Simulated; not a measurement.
# C3Ca2, PBEsol: a self-consistent calculation at fixed positions

Program: an electronic-structure code (development build), plane waves with its own PAW datasets. The system is an isolated atom, molecule or cluster in a periodic box.

## Input

Lengths are in Å, energies in eV and positions fractional. Keys for the starting density, mixing and convergence are left out.

```yaml
crystal:
  lattice:
    - [15.315417, 0.0, 0.0]
    - [0.0, 15.315417, 0.0]
    - [0.0, 0.0, 15.315417]
  atoms:
    - { symbol: C, position: [0.5, 0.5, 0.5] }
    - { symbol: C, position: [0.439155245, 0.560844755, 0.5] }
    - { symbol: C, position: [0.37831049, 0.62168951, 0.5] }
    - { symbol: Ca, position: [0.580283181, 0.419716819, 0.378215896] }
    - { symbol: Ca, position: [0.358787896, 0.480477406, 0.378215896] }
kpoints:
  mp_grid: { grid: [1, 1, 1], shift: [0.0, 0.0, 0.0] }
magnetization:
  spin_polarized: false
scf:
  occupations: { method: cold, width: 0.0182 }
  lower_state_search: "off"
hamiltonian:
  pseudopotentials: { kind: paw }
  xc: pbesol
basis:
  ecutwfc: 420
```

## Result

- Free energy: -4318.3680 eV per cell, -863.6736 eV per atom (its zero depends on the PAW datasets)
- Energy extrapolated to zero smearing: -4318.3680 eV per cell
- Valence electrons: 32
- k-points at the start of the run: 1
- Spin: not polarised

Electrons near each atom are the smooth valence density's integral over a sphere (radii in Å: C 1.06, Ca 1.40). The spheres may overlap, only waves up to 11 Å⁻¹ are summed, and the values aren't ionic charges.

| Atom | Electrons |
|---|---|
| C 1 | 3.93 |
| C 2 | 4.66 |
| C 3 | 3.84 |
| Ca 4 | 8.33 |
| Ca 5 | 8.36 |

Long-wave Fourier components of the smooth valence density, as its integral over the cell times exp(-iG·r), in electrons:

| h k l | d, Å | Re | Im |
|---|---|---|---|
| 0 0 1 | 15.315 | -25.8 | -13.0 |
| 0 1 0 | 15.315 | -28.3 | -1.28 |
| 1 0 0 | 15.315 | -25.2 | -7.10 |
| 0 1 1 | 10.830 | 18.9 | 11.3 |
| 0 1 -1 | 10.830 | 26.7 | -12.2 |
| 1 0 1 | 10.830 | 18.7 | 15.8 |
| 1 0 -1 | 10.830 | 22.4 | -3.45 |
| 1 1 0 | 10.830 | 26.1 | 7.70 |
| 1 -1 0 | 10.830 | 18.6 | 5.17 |
| 1 1 1 | 8.842 | -16.3 | -14.8 |
| 1 1 -1 | 8.842 | -26.9 | 4.10 |
| 1 -1 1 | 8.842 | -15.9 | -13.4 |
| 1 -1 -1 | 8.842 | -13.7 | 2.31 |
| 0 0 2 | 7.658 | 12.1 | 17.1 |

This state isn't known to be the ground state.
